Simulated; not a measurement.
# CrF3Co, B3LYP5: a self-consistent calculation at fixed positions

Program: an electronic-structure code (development build), plane waves with its own PAW datasets. The cell is a known structure type with other elements put in, then strained and with its atoms displaced. It was generated, and needn't be a real material.

## Input

Lengths are in Å, energies in eV and positions fractional. Keys for the starting density, mixing and convergence are left out.

```yaml
crystal:
  lattice:
    - [3.545422, 0.017942, -0.085937]
    - [0.017942, 3.478492, -0.04903]
    - [-0.085937, -0.04903, 3.464202]
  atoms:
    - { symbol: Cr, position: [0.965895, 0.999061, 0.990403], spin: 3.0 }
    - { symbol: F, position: [0.01213, 0.542559, 0.507568] }
    - { symbol: F, position: [0.509032, 0.035736, 0.504291] }
    - { symbol: F, position: [0.496211, 0.505543, 0.996755] }
    - { symbol: Co, position: [0.56801, 0.496648, 0.465945], spin: 3.0 }
kpoints:
  mp_grid: { grid: [5, 5, 5], shift: [0, 0, 0] }
magnetization:
  spin_polarized: true
scf:
  occupations: { method: fermi_dirac }
hamiltonian:
  pseudopotentials: { kind: paw }
  xc: b3lyp5
basis:
  ecutwfc: 420
```

## Result

- Free energy: -10933.3932 eV per cell, -2186.6786 eV per atom (its zero depends on the PAW datasets)
- Energy extrapolated to zero smearing: -10933.3931 eV per cell
- Valence electrons: 52
- k-points at the start of the run: 63
- Spin: collinear
- Total spin moment of the cell: about 6.0 μB

Electrons near each atom are the smooth valence density's integral over a sphere (radii in Å: Cr 1.40, F 0.96, Co 1.39). The spheres may overlap, only waves up to 11 Å⁻¹ are summed, and the values aren't ionic charges. The spin moments are the program's own, from other spheres that don't overlap.

| Atom | Electrons | Spin moment, μB |
|---|---|---|
| Cr 1 | 13.13 | 4.04 |
| F 2 | 7.06 | 0.10 |
| F 3 | 7.02 | 0.09 |
| F 4 | 7.00 | 0.04 |
| Co 5 | 20.64 | 0.80 |

Long-wave Fourier components of the smooth valence density, as its integral over the cell times exp(-iG·r), in electrons:

| h k l | d, Å | Re | Im |
|---|---|---|---|
| 1 0 0 | 3.542 | -7.86 | 7.57 |
| 0 1 0 | 3.477 | -8.74 | 0.23 |
| 0 0 1 | 3.460 | -8.56 | -1.67 |
| 1 0 -1 | 2.538 | 12.7 | -5.60 |
| 1 1 0 | 2.493 | 14.3 | 0.33 |
| 0 1 -1 | 2.488 | 14.7 | -2.50 |
| 1 -1 0 | 2.470 | 13.6 | -4.60 |
| 0 1 1 | 2.419 | 14.3 | 2.94 |
| 1 0 1 | 2.417 | 14.1 | -0.13 |
| 1 1 -1 | 2.077 | 11.2 | 4.61 |
| 1 -1 -1 | 2.024 | 11.3 | 9.00 |
| 1 -1 1 | 1.997 | 9.26 | 5.58 |
| 1 1 1 | 1.972 | 8.56 | 1.03 |
| 2 0 0 | 1.771 | 21.5 | -4.78 |

This state isn't known to be the ground state. A hybrid can settle in a wrong state on a partly filled d or f shell, so these values are doubtful.
